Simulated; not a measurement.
# Te4Au2I2F, LDA with spin-orbit coupling: a self-consistent calculation at fixed positions

Program: an electronic-structure code (development build), plane waves with its own PAW datasets. The cell is a crystal's, with a point defect. It was generated, and needn't be a real material.

## Input

Lengths are in Å, energies in eV and positions fractional. Keys for the starting density, mixing and convergence are left out.

```yaml
crystal:
  lattice:
    - [4.090635, 0.018302, 0.011447]
    - [0.056762, 12.73979, 0.098378]
    - [0.01338, 0.037078, 4.729017]
  atoms:
    - { symbol: Te, position: [0.492747, 0.072496, 0.212327] }
    - { symbol: Te, position: [0.435821, 0.416271, 0.212537] }
    - { symbol: Te, position: [0.459625, 0.916568, 0.81127] }
    - { symbol: Te, position: [0.507752, 0.59422, 0.810635] }
    - { symbol: Au, position: [0.9832, 0.010701, 0.522651] }
    - { symbol: Au, position: [0.973833, 0.504469, 0.483683] }
    - { symbol: I, position: [0.96144, 0.239832, 0.745823] }
    - { symbol: I, position: [0.999214, 0.74573, 0.320858] }
    - { symbol: F, position: [0.510174, 0.130511, 0.710366] }
kpoints:
  mp_grid: { grid: [5, 2, 4], shift: [0.5, 0.5, 0.5] }
magnetization:
  noncollinear: true
  spin_orbit: true
scf:
  occupations: { method: fermi_dirac }
hamiltonian:
  pseudopotentials: { kind: paw_fr }
  xc: lda
basis:
  ecutwfc: 420
```

## Result

- Free energy: -68630.6798 eV per cell, -7625.6311 eV per atom (its zero depends on the PAW datasets)
- Energy extrapolated to zero smearing: -68630.6156 eV per cell
- Valence electrons: 143
- k-points at the start of the run: 20
- Spin: spinor wavefunctions, with every site's spin moment under 0.01 μB

Electrons near each atom are the smooth valence density's integral over a sphere (radii in Å: Te 1.40, Au 1.40, I 1.40, F 0.96). The spheres may overlap, only waves up to 11 Å⁻¹ are summed, and the values aren't ionic charges.

| Atom | Electrons |
|---|---|
| Te 1 | 14.08 |
| Te 2 | 14.03 |
| Te 3 | 14.06 |
| Te 4 | 13.95 |
| Au 5 | 17.97 |
| Au 6 | 17.89 |
| I 7 | 14.98 |
| I 8 | 15.02 |
| F 9 | 6.68 |

Long-wave Fourier components of the smooth valence density, as its integral over the cell times exp(-iG·r), in electrons:

| h k l | d, Å | Re | Im |
|---|---|---|---|
| 0 1 0 | 12.738 | 6.34 | -3.93 |
| 0 2 0 | 6.369 | 30.9 | -12.2 |
| 0 0 1 | 4.729 | -23.1 | 6.89 |
| 0 1 1 | 4.456 | 6.01 | 7.45 |
| 0 1 -1 | 4.411 | -7.03 | -10.4 |
| 0 3 0 | 4.246 | -1.57 | -5.80 |
| 1 0 0 | 4.090 | 2.26 | -0.09 |
| 1 1 0 | 3.905 | -2.99 | 2.70 |
| 1 -1 0 | 3.885 | -6.66 | -2.58 |
| 0 2 1 | 3.825 | -6.98 | 0.53 |
| 0 2 -1 | 3.769 | -23.5 | 8.15 |
| 1 2 0 | 3.456 | -9.31 | -0.65 |
| 1 -2 0 | 3.428 | -22.8 | -4.76 |
| 0 4 0 | 3.185 | 20.1 | 0.57 |

This state isn't known to be the ground state.
